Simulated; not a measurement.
# La4Bi4, a composed functional: a self-consistent calculation at fixed positions

Program: an electronic-structure code (development build), plane waves with its own PAW datasets. The cell is strained, with displaced atoms. It was generated, and needn't be a real material.

## Input

Lengths are in Å, energies in eV and positions fractional. Keys for the starting density, mixing and convergence are left out.

```yaml
crystal:
  lattice:
    - [-3.318407, 6.583231, 3.349978]
    - [3.333619, -3.313056, 6.758049]
    - [3.3827, 3.331437, -0.01535]
  atoms:
    - { symbol: La, position: [0.046673, 0.004151, 0.960569] }
    - { symbol: La, position: [0.991551, 0.539551, 0.549597] }
    - { symbol: La, position: [0.468232, 0.751356, 0.8374] }
    - { symbol: La, position: [0.480675, 0.260232, 0.293962] }
    - { symbol: Bi, position: [0.256242, 0.356326, 0.863194] }
    - { symbol: Bi, position: [0.241407, 0.876917, 0.314073] }
    - { symbol: Bi, position: [0.723194, 0.129122, 0.626873] }
    - { symbol: Bi, position: [0.778512, 0.628716, 0.193796] }
kpoints:
  mp_grid: { grid: [3, 3, 4], shift: [0.5, 0.5, 0.5] }
magnetization:
  spin_polarized: false
scf:
  occupations: { method: fermi_dirac }
  lower_state_search: "off"
hamiltonian:
  pseudopotentials: { kind: paw }
  xc: { exchange: { rpbe: 0.82, pbe: 0.18 }, correlation: lyp }
basis:
  ecutwfc: 420
```

## Result

- Free energy: -74589.9353 eV per cell, -9323.7419 eV per atom (its zero depends on the PAW datasets)
- Energy extrapolated to zero smearing: -74589.9113 eV per cell
- Valence electrons: 104
- k-points at the start of the run: 18
- Spin: not polarised

Electrons near each atom are the smooth valence density's integral over a sphere (radii in Å: La 1.40, Bi 1.40). The spheres may overlap, only waves up to 11 Å⁻¹ are summed, and the values aren't ionic charges.

| Atom | Electrons |
|---|---|
| La 1 | 8.23 |
| La 2 | 8.23 |
| La 3 | 8.21 |
| La 4 | 8.23 |
| Bi 5 | 13.13 |
| Bi 6 | 13.26 |
| Bi 7 | 12.98 |
| Bi 8 | 13.09 |

Long-wave Fourier components of the smooth valence density, as its integral over the cell times exp(-iG·r), in electrons:

| h k l | d, Å | Re | Im |
|---|---|---|---|
| 0 1 0 | 8.124 | 1.06 | 0.79 |
| 1 0 0 | 7.679 | 0.19 | -5.33 |
| 1 -1 0 | 6.091 | -1.27 | -9.92 |
| 1 1 0 | 5.181 | -2.39 | 1.97 |
| 0 0 1 | 4.556 | 0.77 | -1.37 |
| 1 0 1 | 4.515 | 1.06 | -9.23 |
| 0 2 0 | 4.062 | -3.90 | -2.55 |
| 0 1 1 | 4.059 | 11.0 | 3.13 |
| 1 -1 1 | 4.027 | -7.21 | 3.30 |
| 0 1 -1 | 3.894 | -17.2 | 2.57 |
| 1 1 1 | 3.871 | -15.7 | -7.50 |
| 1 -2 0 | 3.856 | -18.1 | 5.35 |
| 2 0 0 | 3.840 | -17.8 | 0.93 |
| 2 -1 0 | 3.709 | 2.58 | -11.3 |

This state isn't known to be the ground state.
